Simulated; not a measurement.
# As2Li2O6, a composed functional: a self-consistent calculation at fixed positions

Program: an electronic-structure code (development build), plane waves with its own PAW datasets. The cell is strained, with displaced atoms. It was generated, and needn't be a real material.

## Input

Lengths are in Å, energies in eV and positions fractional. Keys for the starting density, mixing and convergence are left out.

```yaml
crystal:
  lattice:
    - [2.341979, 4.220045, 0.137927]
    - [-2.639323, 4.391717, 0.166215]
    - [0.071246, -2.697596, 4.658416]
  atoms:
    - { symbol: As, position: [0.307648, 0.388099, 0.036154] }
    - { symbol: As, position: [0.670001, 0.673736, 0.001385] }
    - { symbol: Li, position: [0.109185, 0.138019, 0.398284] }
    - { symbol: Li, position: [0.810753, 0.885996, 0.564246] }
    - { symbol: O, position: [0.278223, 0.58495, 0.809488] }
    - { symbol: O, position: [0.955503, 0.293458, 0.782418] }
    - { symbol: O, position: [0.529722, 0.958865, 0.790291] }
    - { symbol: O, position: [0.665929, 0.494651, 0.212157] }
    - { symbol: O, position: [0.07553, 0.70176, 0.220111] }
    - { symbol: O, position: [0.42007, 0.024925, 0.218289] }
kpoints:
  mp_grid: { grid: [5, 4, 4], shift: [0.0, 0.5, 0.5] }
magnetization:
  spin_polarized: false
scf:
  occupations: { method: fermi_dirac }
  lower_state_search: "off"
hamiltonian:
  pseudopotentials: { kind: paw }
  xc: { exchange: r2scan, correlation: pbesol }
basis:
  ecutwfc: 500
```

## Result

- Free energy: -13569.8975 eV per cell, -1356.9897 eV per atom (its zero depends on the PAW datasets)
- Energy extrapolated to zero smearing: -13569.8975 eV per cell
- Valence electrons: 72
- k-points at the start of the run: 40
- Spin: not polarised

Electrons near each atom are the smooth valence density's integral over a sphere (radii in Å: As 1.40, Li 1.40, O 0.95). The spheres may overlap, only waves up to 11 Å⁻¹ are summed, and the values aren't ionic charges.

| Atom | Electrons |
|---|---|
| As 1 | 16.25 |
| As 2 | 15.90 |
| Li 3 | 3.24 |
| Li 4 | 3.07 |
| O 5 | 5.83 |
| O 6 | 5.76 |
| O 7 | 5.72 |
| O 8 | 5.92 |
| O 9 | 5.99 |
| O 10 | 5.77 |

Long-wave Fourier components of the smooth valence density, as the integral over the cell of the density times exp(-iG·r), in electrons:

| h k l | d, Å | Re | Im |
|---|---|---|---|
| 0 0 1 | 4.751 | 27.8 | -3.47 |
| 0 1 0 | 4.289 | -13.6 | 5.57 |
| 1 0 0 | 4.042 | -10.7 | -3.19 |
| 1 1 -1 | 4.030 | -10.5 | 0.64 |
| 1 1 0 | 3.796 | -13.4 | -1.52 |
| 0 1 -1 | 3.694 | -18.5 | 1.27 |
| 1 0 -1 | 3.562 | -10.2 | -4.02 |
| 0 1 1 | 2.839 | -12.8 | 5.45 |
| 1 0 1 | 2.750 | -11.8 | -0.42 |
| 1 1 -2 | 2.650 | -11.0 | 1.19 |
| 1 2 -1 | 2.556 | 11.9 | -2.59 |
| 1 -1 0 | 2.486 | 8.26 | 5.46 |
| 1 1 1 | 2.456 | -6.48 | 0.58 |
| 2 1 -1 | 2.409 | 7.30 | 1.68 |

This state isn't known to be the ground state.
